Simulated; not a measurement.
# Sc2Ir2As2O2, PBE +U: a self-consistent calculation at fixed positions

Program: an electronic-structure code (development build), plane waves with its own PAW datasets. The cell is a known structure type with other elements put in, at an estimated volume. It was generated, and needn't be a real material.

## Input

Lengths are in Å, energies in eV and positions fractional. Keys for the starting density, mixing and convergence are left out.

```yaml
crystal:
  lattice:
    - [3.94014, 0.0, 0.0]
    - [0.0, 3.927968, 0.0]
    - [0.0, 0.0, 7.845165]
  atoms:
    - { symbol: Sc, position: [0.25, 0.25, 0.13183] }
    - { symbol: Sc, position: [0.75, 0.75, 0.86817] }
    - { symbol: Ir, position: [0.75, 0.25, 0.5007] }
    - { symbol: Ir, position: [0.25, 0.75, 0.4993] }
    - { symbol: As, position: [0.25, 0.25, 0.6682] }
    - { symbol: As, position: [0.75, 0.75, 0.3318] }
    - { symbol: O, position: [0.75, 0.25, 0.991] }
    - { symbol: O, position: [0.25, 0.75, 0.009] }
kpoints:
  mp_grid: { grid: [5, 5, 3], shift: [0.5, 0.5, 0.0] }
magnetization:
  spin_polarized: true
  magnetic_field: 204.92
scf:
  occupations: { method: gaussian, width: 0.1084 }
hamiltonian:
  pseudopotentials: { kind: paw }
  xc: pbe
  hubbard:
    projectors: all-electron-ortho-atomic
    sites: [{ species: Ir, l: d, u_eff: 3.72 }]
basis:
  ecutwfc: 420
```

## Result

- Free energy: -38991.2963 eV per cell, -4873.9120 eV per atom (its zero depends on the PAW datasets)
- Energy extrapolated to zero smearing: -38991.2830 eV per cell
- Valence electrons: 98
- k-points at the start of the run: 18
- Spin: collinear
- Total spin moment of the cell: about 0.1 μB

Electrons near each atom are the smooth valence density's integral over a sphere (radii in Å: Sc 1.40, Ir 1.40, As 1.40, O 0.95). The spheres may overlap, only waves up to 11 Å⁻¹ are summed, and the values aren't ionic charges. The spin moments are the program's own, from other spheres that don't overlap.

| Atom | Electrons | Spin moment, μB |
|---|---|---|
| Sc 1 | 9.50 | 0.01 |
| Sc 2 | 9.50 | 0.01 |
| Ir 3 | 16.52 | 0.01 |
| Ir 4 | 16.52 | 0.01 |
| As 5 | 14.75 | 0.01 |
| As 6 | 14.75 | 0.01 |
| O 7 | 5.66 | 0.00 |
| O 8 | 5.66 | 0.00 |

Long-wave Fourier components of the smooth valence density, as its integral over the cell times exp(-iG·r), in electrons:

| h k l | d, Å | Re | Im |
|---|---|---|---|
| 0 0 1 | 7.845 | -20.1 | 0.00 |
| 0 0 2 | 3.923 | 21.6 | 0.00 |
| 1 0 1 | 3.521 | 8.19 | 0.00 |
| 1 0 -1 | 3.521 | -8.19 | 0.00 |
| 0 1 1 | 3.512 | 9.52 | 0.00 |
| 0 1 -1 | 3.512 | -9.52 | 0.00 |
| 1 1 0 | 2.782 | -3.59 | 0.00 |
| 1 -1 0 | 2.782 | 3.59 | 0.00 |
| 1 0 2 | 2.780 | -28.7 | 0.00 |
| 1 0 -2 | 2.780 | 28.7 | 0.00 |
| 0 1 2 | 2.776 | -27.1 | 0.00 |
| 0 1 -2 | 2.776 | 27.1 | 0.00 |
| 1 1 1 | 2.622 | -7.69 | 0.00 |
| 1 1 -1 | 2.622 | -7.69 | 0.00 |

This state isn't known to be the ground state.
